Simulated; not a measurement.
# Ag4Ho4, PBE +U: a self-consistent calculation at fixed positions

Program: an electronic-structure code (development build), plane waves with its own PAW datasets. The cell is strained, with displaced atoms. It was generated, and needn't be a real material.

## Input

Lengths are in Å, energies in eV and positions fractional. Keys for the starting density, mixing and convergence are left out.

```yaml
crystal:
  lattice:
    - [3.56088, 0.008069, -3.556914]
    - [0.011797, 7.119558, -0.004341]
    - [3.557981, 0.003728, 3.554015]
  atoms:
    - { symbol: Ag, position: [0.001617, 0.010955, 0.040275], spin: 0.0 }
    - { symbol: Ag, position: [0.988601, 0.471834, 0.008314], spin: 0.0 }
    - { symbol: Ag, position: [0.501773, 0.986219, 0.508678], spin: 0.0 }
    - { symbol: Ag, position: [0.51125, 0.492379, 0.44923], spin: 0.0 }
    - { symbol: Ho, position: [0.982192, 0.242725, 0.46201], spin: 4.0 }
    - { symbol: Ho, position: [0.059975, 0.752305, 0.496871], spin: 4.0 }
    - { symbol: Ho, position: [0.467275, 0.224632, 0.970272], spin: 4.0 }
    - { symbol: Ho, position: [0.503991, 0.719465, 0.055042], spin: 4.0 }
kpoints:
  mp_grid: { grid: [4, 3, 4], shift: [0.5, 0.5, 0.5] }
magnetization:
  spin_polarized: true
scf:
  occupations: { method: fermi_dirac, width: 0.0391 }
hamiltonian:
  pseudopotentials: { kind: paw }
  xc: pbe
  hubbard:
    projectors: all-electron-ortho-atomic
    sites: [{ species: Ho, l: f, u_eff: 7.01 }]
basis:
  ecutwfc: 420
```

## Result

- Free energy: -75637.8533 eV per cell, -9454.7317 eV per atom (its zero depends on the PAW datasets)
- Energy extrapolated to zero smearing: -75637.8423 eV per cell
- Valence electrons: 160
- k-points at the start of the run: 24
- Spin: collinear
- Total spin moment of the cell: about 16.6 μB

Electrons near each atom are the smooth valence density's integral over a sphere (radii in Å: Ag 1.40, Ho 1.40). The spheres may overlap, only waves up to 11 Å⁻¹ are summed, and the values aren't ionic charges. The spin moments are the program's own, from other spheres that don't overlap.

| Atom | Electrons | Spin moment, μB |
|---|---|---|
| Ag 1 | 18.23 | 0.00 |
| Ag 2 | 18.19 | 0.00 |
| Ag 3 | 18.21 | 0.01 |
| Ag 4 | 18.25 | 0.00 |
| Ho 5 | 18.83 | 4.04 |
| Ho 6 | 18.78 | 4.06 |
| Ho 7 | 18.79 | 4.05 |
| Ho 8 | 18.84 | 4.03 |

Long-wave Fourier components of the smooth valence density, as its integral over the cell times exp(-iG·r), in electrons:

| h k l | d, Å | Re | Im |
|---|---|---|---|
| 0 1 0 | 7.120 | 0.72 | -3.71 |
| 1 0 0 | 5.033 | -0.95 | -5.25 |
| 0 0 1 | 5.029 | -0.53 | -16.3 |
| 1 1 0 | 4.116 | 6.01 | -8.30 |
| 0 1 1 | 4.110 | 1.80 | -1.62 |
| 0 1 -1 | 4.105 | -6.38 | -9.41 |
| 1 -1 0 | 4.104 | -2.53 | 2.83 |
| 0 2 0 | 3.560 | -2.35 | -4.43 |
| 1 0 1 | 3.559 | 0.00 | -1.07 |
| 1 0 -1 | 3.555 | -2.58 | 3.06 |
| 1 1 1 | 3.188 | -20.0 | -12.4 |
| 1 1 -1 | 3.182 | 0.97 | 7.24 |
| 1 -1 1 | 3.179 | 19.4 | -7.06 |
| 1 -1 -1 | 3.179 | -0.33 | 8.96 |

This state isn't known to be the ground state. An open f shell has many self-consistent states, and a run often ends in a higher one.
